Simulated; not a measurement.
# Cu2O4Ga2, a composed functional: a self-consistent calculation at fixed positions

Program: an electronic-structure code (development build), plane waves with its own PAW datasets. The cell is a slab in vacuum. It was generated, and needn't be a real material.

## Input

Lengths are in Å, energies in eV and positions fractional. Keys for the starting density, mixing and convergence are left out.

```yaml
crystal:
  lattice:
    - [2.978606, 0.0, 0.0]
    - [1.433286, 2.67251, 0.0]
    - [0.0, 0.0, 25.97362437]
  atoms:
    - { symbol: Cu, position: [0.324843, 0.335172, 0.53923025], spin: 1.0 }
    - { symbol: Cu, position: [0.675031, 0.689823, 0.32725506], spin: 1.0 }
    - { symbol: O, position: [0.290406, 0.304127, 0.47167697] }
    - { symbol: O, position: [0.54557, 0.714232, 0.67274494] }
    - { symbol: O, position: [0.20876, 0.385641, 0.60390111] }
    - { symbol: O, position: [0.53595, 0.723424, 0.39614667] }
    - { symbol: Ga, position: [0.978617, 0.011218, 0.43110693] }
    - { symbol: Ga, position: [0.919198, 0.070626, 0.63414527] }
kpoints:
  mp_grid: { grid: [7, 7, 1], shift: [0.0, 0.5, 0.0] }
magnetization:
  spin_polarized: true
scf:
  occupations: { method: fermi_dirac }
hamiltonian:
  pseudopotentials: { kind: paw }
  xc: { exchange: r2scan, correlation: pbe }
efield:
  axis: 3
  dipole_correction: true
basis:
  ecutwfc: 500
```

## Result

- Free energy: -23112.3922 eV per cell, -2889.0490 eV per atom (its zero depends on the PAW datasets)
- Energy extrapolated to zero smearing: -23112.3532 eV per cell
- Valence electrons: 88
- k-points at the start of the run: 25
- Spin: collinear
- Total spin moment of the cell: about 0.5 μB

Electrons near each atom are the smooth valence density's integral over a sphere (radii in Å: Cu 1.40, O 0.95, Ga 1.40). The spheres may overlap, only waves up to 11 Å⁻¹ are summed, and the values aren't ionic charges. The spin moments are the program's own, from other spheres that don't overlap.

| Atom | Electrons | Spin moment, μB |
|---|---|---|
| Cu 1 | 19.61 | 0.06 |
| Cu 2 | 18.50 | 0.00 |
| O 3 | 5.85 | 0.00 |
| O 4 | 5.65 | 0.35 |
| O 5 | 5.99 | 0.05 |
| O 6 | 5.90 | 0.00 |
| Ga 7 | 13.14 | 0.00 |
| Ga 8 | 13.27 | 0.00 |

Long-wave Fourier components of the smooth valence density, as its integral over the cell times exp(-iG·r), in electrons:

| h k l | d, Å | Re | Im |
|---|---|---|---|
| 0 0 1 | 25.974 | -65.6 | -3.64 |
| 0 0 2 | 12.987 | 17.9 | 0.83 |
| 0 0 3 | 8.658 | 16.5 | 5.97 |
| 0 0 4 | 6.493 | -17.3 | -8.11 |
| 0 0 5 | 5.195 | -1.67 | 1.78 |
| 0 0 6 | 4.329 | 12.3 | 6.05 |
| 0 0 7 | 3.711 | -2.37 | -4.42 |
| 0 0 8 | 3.247 | -15.7 | -9.28 |
| 0 0 9 | 2.886 | 22.5 | 25.0 |
| 0 1 0 | 2.672 | -2.15 | -1.80 |
| 0 1 1 | 2.659 | 17.8 | 12.2 |
| 0 1 -1 | 2.659 | -15.2 | 6.43 |
| 1 0 0 | 2.625 | -4.66 | -0.72 |
| 0 1 2 | 2.618 | -21.5 | -22.3 |

This state isn't known to be the ground state.
